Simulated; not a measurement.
# Ag4Tl8, r2SCAN: a self-consistent calculation at fixed positions

Program: an electronic-structure code (development build), plane waves with its own PAW datasets. The cell is a known structure type with other elements put in, then strained and with its atoms displaced. It was generated, and needn't be a real material.

## Input

Lengths are in Å, energies in eV and positions fractional. Keys for the starting density, mixing and convergence are left out.

```yaml
crystal:
  lattice:
    - [7.051955, -0.005483, -0.064901]
    - [-0.004462, 5.630092, -0.122428]
    - [3.449248, -0.176012, 8.199069]
  atoms:
    - { symbol: Ag, position: [0.691208, 0.48251, 0.411387] }
    - { symbol: Ag, position: [0.731841, 0.912354, 0.103256] }
    - { symbol: Ag, position: [0.254258, 0.547618, 0.612955] }
    - { symbol: Ag, position: [0.230729, 0.062661, 0.919427] }
    - { symbol: Tl, position: [0.585153, 0.781586, 0.677673] }
    - { symbol: Tl, position: [0.919246, 0.257872, 0.835746] }
    - { symbol: Tl, position: [0.430401, 0.216814, 0.290206] }
    - { symbol: Tl, position: [0.098036, 0.763011, 0.196831] }
    - { symbol: Tl, position: [0.814924, 0.095269, 0.584161] }
    - { symbol: Tl, position: [0.682153, 0.532486, 0.932127] }
    - { symbol: Tl, position: [0.163881, 0.912121, 0.419285] }
    - { symbol: Tl, position: [0.350242, 0.378638, 0.088333] }
kpoints:
  mp_grid: { grid: [3, 3, 3], shift: [0.0, 0.5, 0.0] }
magnetization:
  spin_polarized: false
scf:
  occupations: { method: fermi_dirac }
  lower_state_search: "off"
hamiltonian:
  pseudopotentials: { kind: paw }
  xc: r2scan
basis:
  ecutwfc: 500
```

## Result

- Free energy: -122068.1820 eV per cell, -10172.3485 eV per atom (its zero depends on the PAW datasets)
- Energy extrapolated to zero smearing: -122068.1067 eV per cell
- Valence electrons: 180
- k-points at the start of the run: 14
- Spin: not polarised

Electrons near each atom are the smooth valence density's integral over a sphere (radii in Å: Ag 1.40, Tl 1.40). The spheres may overlap, only waves up to 11 Å⁻¹ are summed, and the values aren't ionic charges.

| Atom | Electrons |
|---|---|
| Ag 1 | 17.99 |
| Ag 2 | 18.03 |
| Ag 3 | 17.94 |
| Ag 4 | 18.05 |
| Tl 5 | 11.55 |
| Tl 6 | 11.78 |
| Tl 7 | 11.74 |
| Tl 8 | 11.58 |
| Tl 9 | 11.68 |
| Tl 10 | 11.96 |
| Tl 11 | 11.79 |
| Tl 12 | 11.88 |

Long-wave Fourier components of the smooth valence density, as its integral over the cell times exp(-iG·r), in electrons:

| h k l | d, Å | Re | Im |
|---|---|---|---|
| 0 0 1 | 8.225 | 3.19 | -2.87 |
| 1 0 0 | 6.525 | -8.43 | 0.59 |
| 1 0 1 | 6.438 | 1.43 | 5.65 |
| 0 1 0 | 5.626 | 1.43 | -0.16 |
| 0 1 -1 | 4.739 | 13.7 | -3.85 |
| 0 1 1 | 4.554 | 22.8 | -12.1 |
| 1 0 -1 | 4.368 | 0.52 | -7.59 |
| 1 1 0 | 4.293 | 13.5 | -1.61 |
| 1 0 2 | 4.290 | -1.11 | 11.1 |
| 1 -1 1 | 4.276 | -18.5 | -12.0 |
| 1 -1 0 | 4.230 | 22.0 | -5.81 |
| 1 1 1 | 4.198 | 2.87 | -2.15 |
| 0 0 2 | 4.112 | 15.5 | -4.98 |
| 2 0 1 | 3.526 | -8.48 | 2.44 |

This state isn't known to be the ground state.
